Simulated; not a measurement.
# Cu2S4FeSn, PBE: a self-consistent calculation at fixed positions

Program: an electronic-structure code (development build), plane waves with its own PAW datasets. The cell is a crystal's, with a point defect. It was generated, and needn't be a real material.

## Input

Lengths are in Å, energies in eV and positions fractional. Keys for the starting density, mixing and convergence are left out.

```yaml
crystal:
  lattice:
    - [5.536389, -0.075199, -0.0239]
    - [-0.075199, 5.310949, -0.017708]
    - [-0.0239, -0.017708, 5.559387]
  atoms:
    - { symbol: Cu, position: [0.996037, 0.500728, 0.495915] }
    - { symbol: Cu, position: [0.496012, 0.990572, 0.488639] }
    - { symbol: S, position: [0.2577, 0.253598, 0.257826] }
    - { symbol: S, position: [0.261034, 0.74972, 0.733719] }
    - { symbol: Fe, position: [0.741041, 0.735892, 0.256828] }
    - { symbol: S, position: [0.746044, 0.26316, 0.736508] }
    - { symbol: Sn, position: [0.986714, 0.98883, 0.998155] }
    - { symbol: S, position: [0.501149, 0.498275, 0.001032] }
kpoints:
  mp_grid: { grid: [3, 4, 3], shift: [0.5, 0.0, 0.5] }
magnetization:
  spin_polarized: false
scf:
  occupations: { method: fermi_dirac }
  lower_state_search: "off"
hamiltonian:
  pseudopotentials: { kind: paw }
  xc: pbe
basis:
  ecutwfc: 420
```

## Result

- Free energy: -27360.1057 eV per cell, -3420.0132 eV per atom (its zero depends on the PAW datasets)
- Energy extrapolated to zero smearing: -27359.9979 eV per cell
- Valence electrons: 92
- k-points at the start of the run: 19
- Spin: not polarised

Electrons near each atom are the smooth valence density's integral over a sphere (radii in Å: Cu 1.40, S 1.32, Fe 1.40, Sn 1.40). The spheres may overlap, only waves up to 11 Å⁻¹ are summed, and the values aren't ionic charges.

| Atom | Electrons |
|---|---|
| Cu 1 | 18.65 |
| Cu 2 | 18.66 |
| S 3 | 5.35 |
| S 4 | 5.36 |
| Fe 5 | 15.69 |
| S 6 | 5.36 |
| Sn 7 | 12.37 |
| S 8 | 5.24 |

Long-wave Fourier components of the smooth valence density, as the integral over the cell of the density times exp(-iG·r), in electrons:

| h k l | d, Å | Re | Im |
|---|---|---|---|
| 0 0 1 | 5.559 | -20.2 | -11.3 |
| 1 0 0 | 5.535 | 5.41 | 10.7 |
| 0 1 0 | 5.309 | 5.06 | 11.5 |
| 1 0 -1 | 3.939 | -3.09 | -0.80 |
| 1 0 1 | 3.905 | 15.5 | 2.03 |
| 1 -1 0 | 3.886 | -9.47 | -0.51 |
| 0 1 -1 | 3.853 | -3.05 | -1.04 |
| 0 1 1 | 3.827 | 15.6 | -0.42 |
| 1 1 0 | 3.779 | -27.9 | -2.18 |
| 1 -1 -1 | 3.187 | 41.4 | 18.8 |
| 1 -1 1 | 3.183 | 40.7 | -18.8 |
| 1 1 -1 | 3.141 | 41.9 | -18.4 |
| 1 1 1 | 3.110 | 39.1 | 24.2 |
| 0 0 2 | 2.780 | 20.0 | 3.06 |

This state isn't known to be the ground state. Spin polarisation was switched off, and a magnetic state may lie much lower.
